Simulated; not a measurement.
# Mn4N4Rh, a composed functional: a self-consistent calculation at fixed positions

Program: an electronic-structure code (development build), plane waves with its own PAW datasets. The cell is a known structure type with other elements put in, at an estimated volume. It was generated, and needn't be a real material.

## Input

Lengths are in Å, energies in eV and positions fractional. Keys for the starting density, mixing and convergence are left out.

```yaml
crystal:
  lattice:
    - [0.0, 0.0, 4.270985]
    - [3.290725, -3.290725, 2.135492]
    - [3.290725, 3.290725, -2.135492]
  atoms:
    - { symbol: Mn, position: [0.211, 0.184, 0.606] }
    - { symbol: Mn, position: [0.395, 0.394, 0.184] }
    - { symbol: Mn, position: [0.789, 0.816, 0.394] }
    - { symbol: Mn, position: [0.605, 0.606, 0.816] }
    - { symbol: "N", position: [0.292, 0.774, 0.358] }
    - { symbol: "N", position: [0.066, 0.642, 0.774] }
    - { symbol: "N", position: [0.708, 0.226, 0.642] }
    - { symbol: "N", position: [0.934, 0.358, 0.226] }
    - { symbol: Rh, position: [0.0, 0.0, 0.0] }
kpoints:
  mp_grid: { grid: [3, 2, 2], shift: [0, 0, 0] }
magnetization:
  spin_polarized: false
scf:
  occupations: { method: fermi_dirac, width: 0.0673 }
hamiltonian:
  pseudopotentials: { kind: paw }
  xc: { preset: r2scan0, exx: 0.11 }
basis:
  ecutwfc: 500
```

## Result

The hybrid ran on the mesh above. Its free energy and density were then corrected to a 5×4×4 mesh, by adding the change that an r2SCAN run showed between the two meshes.

- Free energy: -23557.6471 eV per cell, -2617.5163 eV per atom (its zero depends on the PAW datasets)
- Valence electrons: 97
- k-points at the start of the run: 8
- Spin: not polarised

Electrons near each atom are the smooth valence density's integral over a sphere (radii in Å: Mn 1.40, N 1.02, Rh 1.40). The spheres may overlap, only waves up to 11 Å⁻¹ are summed, and the values aren't ionic charges.

| Atom | Electrons |
|---|---|
| Mn 1 | 14.70 |
| Mn 2 | 14.71 |
| Mn 3 | 14.70 |
| Mn 4 | 14.71 |
| N 5 | 4.96 |
| N 6 | 4.96 |
| N 7 | 4.96 |
| N 8 | 4.96 |
| Rh 9 | 17.00 |

Long-wave Fourier components of the smooth valence density, as its integral over the cell times exp(-iG·r), in electrons:

| h k l | d, Å | Re | Im |
|---|---|---|---|
| 0 0 1 | 4.654 | 0.05 | 0.00 |
| 0 1 0 | 4.654 | 0.05 | 0.00 |
| 1 1 -1 | 3.583 | 4.54 | 0.00 |
| 1 0 0 | 3.583 | 4.54 | 0.00 |
| 1 0 -1 | 3.583 | 4.55 | 0.00 |
| 1 1 0 | 3.583 | 4.55 | 0.00 |
| 0 1 1 | 3.291 | -3.62 | 0.00 |
| 0 1 -1 | 3.291 | -3.63 | 0.00 |
| 1 0 -2 | 2.424 | 33.8 | 0.00 |
| 1 -1 0 | 2.424 | 33.8 | 0.00 |
| 1 -1 -1 | 2.424 | -0.11 | 0.00 |
| 1 0 1 | 2.424 | -0.14 | 0.00 |
| 1 1 1 | 2.424 | 33.8 | 0.00 |
| 1 1 -2 | 2.424 | -0.12 | 0.00 |

This state isn't known to be the ground state.
